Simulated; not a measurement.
# Ho2TeN2, PBE +U with spin-orbit coupling: a self-consistent calculation at fixed positions

Program: an electronic-structure code (development build), plane waves with its own PAW datasets. The cell is a known structure type with other elements put in, at an estimated volume. It was generated, and needn't be a real material.

## Input

Lengths are in Å, energies in eV and positions fractional. Keys for the starting density, mixing and convergence are left out.

```yaml
crystal:
  lattice:
    - [0.0, 4.029432, 0.0]
    - [4.029432, 0.0, 0.0]
    - [2.014716, 2.014716, -6.385619]
  atoms:
    - { symbol: Ho, position: [0.344, 0.344, 0.312], spin: 4, spin_axis: [0.20249, -0.97481, 0.09349] }
    - { symbol: Ho, position: [0.656, 0.656, 0.688], spin: 4, spin_axis: [0.20249, -0.97481, 0.09349] }
    - { symbol: Te, position: [0.0, 0.0, 0.0] }
    - { symbol: "N", position: [0.25, 0.75, 0.5] }
    - { symbol: "N", position: [0.75, 0.25, 0.5] }
kpoints:
  mp_grid: { grid: [5, 5, 3], shift: [0.0, 0.0, 0.0] }
magnetization:
  noncollinear: true
  spin_orbit: true
scf:
  occupations: { method: fermi_dirac }
hamiltonian:
  pseudopotentials: { kind: paw_fr }
  xc: pbe
  hubbard:
    sites: [{ species: Ho, l: f, u_eff: 4.77 }]
    projectors: all-electron-ortho-atomic
basis:
  ecutwfc: 420
```

## Result

- Free energy: -30418.9012 eV per cell, -6083.7802 eV per atom (its zero depends on the PAW datasets)
- Energy extrapolated to zero smearing: -30418.8378 eV per cell
- Valence electrons: 68
- k-points at the start of the run: 38
- Spin: spinor wavefunctions
- Total spin moment of the cell: about (1.2, -7.1, -0.1) μB

Electrons near each atom are the smooth valence density's integral over a sphere (radii in Å: Ho 1.40, Te 1.40, N 1.02). The spheres may overlap, only waves up to 11 Å⁻¹ are summed, and the values aren't ionic charges. The spin moments are the program's own, under a smooth weight round each atom that overlaps its neighbours', so an atom can show some of a neighbour's spin and they needn't add up to the total.

| Atom | Electrons | Spin moment (x, y, z), μB |
|---|---|---|
| Ho 1 | 18.82 | 0.62, -3.58, -0.06 |
| Ho 2 | 18.82 | 0.62, -3.58, -0.06 |
| Te 3 | 14.10 | 0.00, 0.02, 0.00 |
| N 4 | 4.70 | 0.00, 0.06, 0.00 |
| N 5 | 4.70 | 0.00, 0.06, 0.00 |

Eigenvalues of the Hubbard occupation matrices (spin and orbital together):

- Ho 1 4f: 0.01 0.01 0.02 0.02 1.00 1.00 1.00 1.00 1.00 1.00 1.00 1.00 1.00 1.00
- Ho 2 4f: 0.01 0.01 0.02 0.02 1.00 1.00 1.00 1.00 1.00 1.00 1.00 1.00 1.00 1.00

Long-wave Fourier components of the smooth valence density, as its integral over the cell times exp(-iG·r), in electrons:

| h k l | d, Å | Re | Im |
|---|---|---|---|
| 0 0 1 | 6.386 | -9.55 | 0.00 |
| 0 1 0 | 3.843 | -5.84 | 0.00 |
| 0 1 1 | 3.843 | -5.84 | 0.00 |
| 1 0 0 | 3.843 | -5.85 | 0.00 |
| 1 0 1 | 3.843 | -5.85 | 0.00 |
| 0 0 2 | 3.193 | -2.80 | 0.00 |
| 0 1 2 | 2.926 | 35.0 | 0.00 |
| 0 1 -1 | 2.926 | 35.0 | 0.00 |
| 1 0 2 | 2.926 | 35.0 | 0.00 |
| 1 0 -1 | 2.926 | 35.0 | 0.00 |
| 1 1 1 | 2.849 | 28.1 | 0.00 |
| 1 -1 0 | 2.849 | 28.1 | 0.00 |
| 1 1 0 | 2.602 | 5.01 | 0.00 |
| 1 1 2 | 2.602 | 5.02 | 0.00 |

This state isn't known to be the ground state. An open f shell has many self-consistent states, and a run often ends in a higher one.
